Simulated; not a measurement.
# NiSbDy, a composed functional: a self-consistent calculation at fixed positions

Program: an electronic-structure code (development build), plane waves with its own PAW datasets. The cell matches entry 1524279 of the Crystallography Open Database, at 0.972 times its volume per atom.

## Input

Lengths are in Å, energies in eV and positions fractional. Keys for the starting density, mixing and convergence are left out.

```yaml
crystal:
  lattice:
    - [0.0, 3.123908, 3.123908]
    - [3.123908, 0.0, 3.123908]
    - [3.123908, 3.123908, 0.0]
  atoms:
    - { symbol: Ni, position: [0.25, 0.25, 0.25] }
    - { symbol: Sb, position: [0.0, 0.0, 0.0] }
    - { symbol: Dy, position: [0.5, 0.5, 0.5] }
kpoints:
  mp_grid: { grid: [5, 5, 5], shift: [0.0, 0.0, 0.0] }
magnetization:
  spin_polarized: false
scf:
  occupations: { method: fermi_dirac }
  lower_state_search: "off"
hamiltonian:
  pseudopotentials: { kind: paw }
  xc: { exchange: rpw86, correlation: lda }
basis:
  ecutwfc: 420
```

## Result

- Free energy: -23235.9357 eV per cell, -7745.3119 eV per atom (its zero depends on the PAW datasets)
- Energy extrapolated to zero smearing: -23235.7008 eV per cell
- Valence electrons: 53
- k-points at the start of the run: 10
- Spin: not polarised

Electrons near each atom are the smooth valence density's integral over a sphere (radii in Å: Ni 1.38, Sb 1.40, Dy 1.40). The spheres may overlap, only waves up to 11 Å⁻¹ are summed, and the values aren't ionic charges.

| Atom | Electrons |
|---|---|
| Ni 1 | 17.85 |
| Sb 2 | 13.34 |
| Dy 3 | 18.06 |

Long-wave Fourier components of the smooth valence density, as its integral over the cell times exp(-iG·r), in electrons:

| h k l | d, Å | Re | Im |
|---|---|---|---|
| 0 0 1 | 3.607 | -4.00 | -14.9 |
| 0 1 0 | 3.607 | -4.00 | -14.9 |
| 1 0 0 | 3.607 | -4.00 | -14.9 |
| 1 1 1 | 3.607 | -4.00 | 14.9 |
| 0 1 1 | 3.124 | 8.35 | 0.00 |
| 1 0 1 | 3.124 | 8.35 | 0.00 |
| 1 1 0 | 3.124 | 8.35 | 0.00 |
| 1 2 1 | 2.209 | 27.6 | 0.00 |
| 2 1 1 | 2.209 | 27.6 | 0.00 |
| 0 1 -1 | 2.209 | 27.6 | 0.00 |
| 1 0 -1 | 2.209 | 27.6 | 0.00 |
| 1 1 2 | 2.209 | 27.6 | 0.00 |
| 1 -1 0 | 2.209 | 27.6 | 0.00 |
| 0 1 2 | 1.884 | -2.61 | 9.92 |

A later search on this cell and these settings reached a state 24 meV per atom lower, so the state above isn't the ground state.
